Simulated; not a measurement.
# Ga2Se4CdGe, PBE: a self-consistent calculation at fixed positions

Program: an electronic-structure code (development build), plane waves with its own PAW datasets. The cell is a crystal's, with a point defect. It was generated, and needn't be a real material.

## Input

Lengths are in Å, energies in eV and positions fractional. Keys for the starting density, mixing and convergence are left out.

```yaml
crystal:
  lattice:
    - [0.039673, 5.697408, 0.095184]
    - [5.681496, 0.039673, -0.033483]
    - [2.892973, 2.776468, -5.489548]
  atoms:
    - { symbol: Ga, position: [0.805874, 0.316597, 0.462769] }
    - { symbol: Se, position: [0.378893, 0.445537, 0.733981] }
    - { symbol: Se, position: [0.532933, 0.13309, 0.308527] }
    - { symbol: Se, position: [0.982698, 0.926244, 0.67999] }
    - { symbol: Se, position: [0.167752, 0.641794, 0.275913] }
    - { symbol: Ga, position: [0.516542, 0.512092, 0.032055] }
    - { symbol: Cd, position: [0.001991, 0.037285, 0.968018] }
    - { symbol: Ge, position: [0.459745, 0.013369, 0.988843] }
kpoints:
  mp_grid: { grid: [4, 4, 3], shift: [0.0, 0.0, 0.5] }
magnetization:
  spin_polarized: false
scf:
  occupations: { method: fermi_dirac, width: 0.1121 }
  lower_state_search: "off"
hamiltonian:
  pseudopotentials: { kind: paw }
  xc: pbe
basis:
  ecutwfc: 420
```

## Result

- Free energy: -41989.9901 eV per cell, -5248.7488 eV per atom (its zero depends on the PAW datasets)
- Energy extrapolated to zero smearing: -41989.9172 eV per cell
- Valence electrons: 124
- k-points at the start of the run: 26
- Spin: not polarised

Electrons near each atom are the smooth valence density's integral over a sphere (radii in Å: Ga 1.40, Se 1.40, Cd 1.40, Ge 1.40). The spheres may overlap, only waves up to 11 Å⁻¹ are summed, and the values aren't ionic charges.

| Atom | Electrons |
|---|---|
| Ga 1 | 12.09 |
| Se 2 | 15.03 |
| Se 3 | 15.10 |
| Se 4 | 15.06 |
| Se 5 | 15.34 |
| Ga 6 | 12.27 |
| Cd 7 | 18.94 |
| Ge 8 | 13.17 |

Long-wave Fourier components of the smooth valence density, as its integral over the cell times exp(-iG·r), in electrons:

| h k l | d, Å | Re | Im |
|---|---|---|---|
| 0 0 1 | 5.518 | 14.6 | -0.76 |
| 1 0 0 | 5.131 | -4.74 | -8.71 |
| 0 1 1 | 5.076 | 14.5 | 11.3 |
| 0 1 0 | 5.026 | 12.8 | -12.2 |
| 1 0 1 | 4.993 | -8.65 | 1.27 |
| 1 1 1 | 4.051 | 6.42 | 4.90 |
| 1 -1 0 | 3.994 | 5.52 | -5.80 |
| 1 1 0 | 3.289 | 33.2 | 23.8 |
| 1 -1 -1 | 3.285 | 28.1 | -39.0 |
| 1 1 2 | 3.242 | 7.17 | -51.1 |
| 1 -1 1 | 3.187 | 15.6 | 45.3 |
| 1 0 -1 | 3.138 | -10.6 | -19.1 |
| 0 1 2 | 3.105 | 26.4 | -6.48 |
| 0 1 -1 | 3.071 | 13.8 | 0.13 |

This state isn't known to be the ground state.
